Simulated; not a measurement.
# As2Cs6, a composed functional: a self-consistent calculation at fixed positions

Program: an electronic-structure code (development build), plane waves with its own PAW datasets. The cell is a known structure type with other elements put in, at an estimated volume. It was generated, and needn't be a real material.

## Input

Lengths are in Å, energies in eV and positions fractional. Keys for the starting density, mixing and convergence are left out.

```yaml
crystal:
  lattice:
    - [6.216427, 0.0, 0.0]
    - [-3.108213, 5.383588, 0.0]
    - [0.0, 0.0, 11.021524]
  atoms:
    - { symbol: As, position: [0.3333, 0.6667, 0.25] }
    - { symbol: As, position: [0.6666, 0.3333, 0.75] }
    - { symbol: Cs, position: [0.0, 0.0, 0.25] }
    - { symbol: Cs, position: [0.0, 0.0, 0.75] }
    - { symbol: Cs, position: [0.3333, 0.6667, 0.5833] }
    - { symbol: Cs, position: [0.6666, 0.3333, 0.0833] }
    - { symbol: Cs, position: [0.3333, 0.6667, 0.9167] }
    - { symbol: Cs, position: [0.6667, 0.3334, 0.4167] }
kpoints:
  mp_grid: { grid: [4, 4, 2], shift: [0.0, 0.0, 0.5] }
magnetization:
  spin_polarized: false
scf:
  occupations: { method: gaussian, width: 0.022 }
  lower_state_search: "off"
hamiltonian:
  pseudopotentials: { kind: paw }
  xc: { exchange: r2scan, correlation: pbe }
basis:
  ecutwfc: 500
```

## Result

- Free energy: -43844.0720 eV per cell, -5480.5090 eV per atom (its zero depends on the PAW datasets)
- Energy extrapolated to zero smearing: -43844.0720 eV per cell
- Valence electrons: 84
- k-points at the start of the run: 16
- Spin: not polarised

Electrons near each atom are the smooth valence density's integral over a sphere (radii in Å: As 1.40, Cs 1.40). The spheres may overlap, only waves up to 11 Å⁻¹ are summed, and the values aren't ionic charges.

| Atom | Electrons |
|---|---|
| As 1 | 13.92 |
| As 2 | 13.92 |
| Cs 3 | 6.72 |
| Cs 4 | 6.72 |
| Cs 5 | 6.70 |
| Cs 6 | 6.70 |
| Cs 7 | 6.70 |
| Cs 8 | 6.70 |

Long-wave Fourier components of the smooth valence density, as its integral over the cell times exp(-iG·r), in electrons:

| h k l | d, Å | Re | Im |
|---|---|---|---|
| 0 0 2 | 5.511 | -27.6 | 0.00 |
| 0 1 0 | 5.384 | -13.7 | 0.00 |
| 1 0 0 | 5.384 | -13.7 | -0.01 |
| 1 -1 0 | 5.384 | -13.7 | -0.01 |
| 0 1 1 | 4.837 | 12.9 | 0.00 |
| 0 1 -1 | 4.837 | -12.9 | 0.00 |
| 1 0 1 | 4.837 | -12.9 | -0.01 |
| 1 0 -1 | 4.837 | 12.9 | 0.00 |
| 1 -1 1 | 4.837 | 12.9 | 0.00 |
| 1 -1 -1 | 4.837 | -12.9 | 0.00 |
| 0 1 2 | 3.851 | -1.74 | 0.00 |
| 0 1 -2 | 3.851 | -1.73 | 0.00 |
| 1 0 2 | 3.851 | -1.73 | 0.01 |
| 1 0 -2 | 3.851 | -1.73 | 0.00 |

This state isn't known to be the ground state.
